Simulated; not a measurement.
# Os2P4DyRh, r2SCAN: a self-consistent calculation at fixed positions

Program: an electronic-structure code (development build), plane waves with its own PAW datasets. The cell is a stack of two films. It was generated, and needn't be a real material.

## Input

Lengths are in Å, energies in eV and positions fractional. Keys for the starting density, mixing and convergence are left out.

```yaml
crystal:
  lattice:
    - [5.108667, 0.014199, -0.001382]
    - [-0.008914, -3.196031, -0.005556]
    - [-0.002296, 0.014702, 8.437564]
  atoms:
    - { symbol: Os, position: [0.858495, 0.839832, 0.16834], spin: 2.0 }
    - { symbol: Os, position: [0.356879, 0.350543, 0.489973], spin: 2.0 }
    - { symbol: P, position: [0.036983, 0.822522, 0.424864], spin: 0.0 }
    - { symbol: P, position: [0.690781, 0.844006, 0.5912], spin: 0.0 }
    - { symbol: P, position: [0.532109, 0.313121, 0.245115], spin: 0.0 }
    - { symbol: P, position: [0.193108, 0.324082, 0.085794], spin: 0.0 }
    - { symbol: Dy, position: [0.039426, 0.919969, 0.840308], spin: 5.0 }
    - { symbol: Rh, position: [0.521095, 0.379972, 0.854977], spin: 1.0 }
kpoints:
  mp_grid: { grid: [4, 6, 2], shift: [0.0, 0.0, 0.0] }
magnetization:
  spin_polarized: true
scf:
  occupations: { method: fermi_dirac, width: 0.0187 }
hamiltonian:
  pseudopotentials: { kind: paw }
  xc: r2scan
basis:
  ecutwfc: 500
```

## Result

- Free energy: -42867.4704 eV per cell, -5358.4338 eV per atom (its zero depends on the PAW datasets)
- Energy extrapolated to zero smearing: -42867.4676 eV per cell
- Valence electrons: 89
- k-points at the start of the run: 28
- Spin: collinear
- Total spin moment of the cell: about 4.9 μB

Electrons near each atom are the smooth valence density's integral over a sphere (radii in Å: Os 1.40, P 1.39, Dy 1.40, Rh 1.40). The spheres may overlap, only waves up to 11 Å⁻¹ are summed, and the values aren't ionic charges. The spin moments are the program's own, from other spheres that don't overlap.

| Atom | Electrons | Spin moment, μB |
|---|---|---|
| Os 1 | 15.08 | -0.01 |
| Os 2 | 15.13 | 0.01 |
| P 3 | 5.06 | 0.00 |
| P 4 | 4.70 | 0.00 |
| P 5 | 5.13 | -0.01 |
| P 6 | 5.02 | -0.02 |
| Dy 7 | 17.97 | 4.83 |
| Rh 8 | 16.10 | -0.03 |

Long-wave Fourier components of the smooth valence density, as its integral over the cell times exp(-iG·r), in electrons:

| h k l | d, Å | Re | Im |
|---|---|---|---|
| 0 0 1 | 8.438 | 8.57 | 8.16 |
| 1 0 0 | 5.109 | 1.76 | -2.38 |
| 1 0 -1 | 4.371 | 3.59 | 12.5 |
| 1 0 1 | 4.369 | 16.9 | 5.22 |
| 0 0 2 | 4.219 | -2.74 | 15.2 |
| 1 0 -2 | 3.254 | -18.2 | -7.76 |
| 1 0 2 | 3.252 | 0.88 | -15.1 |
| 0 1 0 | 3.196 | 3.06 | -1.24 |
| 0 1 -1 | 2.992 | 2.32 | 5.46 |
| 0 1 1 | 2.985 | 11.2 | 6.35 |
| 0 0 3 | 2.812 | -37.9 | 4.25 |
| 1 -1 0 | 2.716 | 33.4 | -17.3 |
| 1 1 0 | 2.703 | 13.3 | 26.8 |
| 1 -1 1 | 2.588 | 13.6 | -3.70 |

This state isn't known to be the ground state. An open f shell has many self-consistent states, and a run often ends in a higher one.
